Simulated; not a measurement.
# Mn6P3, r2SCAN: a self-consistent calculation at fixed positions

Program: an electronic-structure code (development build), plane waves with its own PAW datasets. The cell is strained, with displaced atoms. It was generated, and needn't be a real material.

## Input

Lengths are in Å, energies in eV and positions fractional. Keys for the starting density, mixing and convergence are left out.

```yaml
crystal:
  lattice:
    - [6.099399, -0.014833, 0.009795]
    - [-3.062545, 5.283117, -0.012949]
    - [0.005568, -0.005284, 3.473029]
  atoms:
    - { symbol: Mn, position: [0.726317, 0.977104, 0.92296] }
    - { symbol: Mn, position: [0.977216, 0.708634, 0.969256] }
    - { symbol: Mn, position: [0.227377, 0.221924, 0.06075] }
    - { symbol: P, position: [0.40328, 0.69027, 0.135729] }
    - { symbol: P, position: [0.6801, 0.349287, 0.9156] }
    - { symbol: Mn, position: [0.400352, 0.023886, 0.466502] }
    - { symbol: Mn, position: [0.986928, 0.368099, 0.451152] }
    - { symbol: Mn, position: [0.575781, 0.58364, 0.478899] }
    - { symbol: P, position: [0.009765, 0.011316, 0.452691] }
kpoints:
  mp_grid: { grid: [4, 4, 5], shift: [0.5, 0.0, 0.0] }
magnetization:
  spin_polarized: false
scf:
  occupations: { method: fermi_dirac, width: 0.0153 }
  lower_state_search: "off"
hamiltonian:
  pseudopotentials: { kind: paw }
  xc: r2scan
basis:
  ecutwfc: 500
```

## Result

- Free energy: -25696.8436 eV per cell, -2855.2048 eV per atom (its zero depends on the PAW datasets)
- Energy extrapolated to zero smearing: -25696.8364 eV per cell
- Valence electrons: 105
- k-points at the start of the run: 40
- Spin: not polarised

Electrons near each atom are the smooth valence density's integral over a sphere (radii in Å: Mn 1.40, P 1.39). The spheres may overlap, only waves up to 11 Å⁻¹ are summed, and the values aren't ionic charges.

| Atom | Electrons |
|---|---|
| Mn 1 | 15.28 |
| Mn 2 | 14.97 |
| Mn 3 | 15.43 |
| P 4 | 5.80 |
| P 5 | 5.29 |
| Mn 6 | 14.74 |
| Mn 7 | 14.72 |
| Mn 8 | 15.15 |
| P 9 | 5.97 |

Long-wave Fourier components of the smooth valence density, as its integral over the cell times exp(-iG·r), in electrons:

| h k l | d, Å | Re | Im |
|---|---|---|---|
| 1 -1 0 | 5.292 | 6.73 | 0.44 |
| 0 1 0 | 5.276 | 4.88 | -3.23 |
| 1 0 0 | 5.269 | 2.80 | 2.26 |
| 0 0 1 | 3.473 | -0.07 | -5.43 |
| 1 -2 0 | 3.053 | -15.8 | 0.12 |
| 2 -1 0 | 3.050 | -20.2 | -2.99 |
| 1 1 0 | 3.040 | -22.3 | -7.37 |
| 1 -1 1 | 2.909 | 9.58 | -3.95 |
| 0 1 -1 | 2.905 | 17.2 | 1.13 |
| 1 0 1 | 2.901 | 3.53 | 3.03 |
| 1 0 -1 | 2.898 | 25.0 | 1.49 |
| 1 -1 -1 | 2.898 | 10.1 | 0.77 |
| 0 1 1 | 2.897 | 4.20 | 9.37 |
| 2 -2 0 | 2.646 | 0.44 | 3.08 |

This state isn't known to be the ground state.
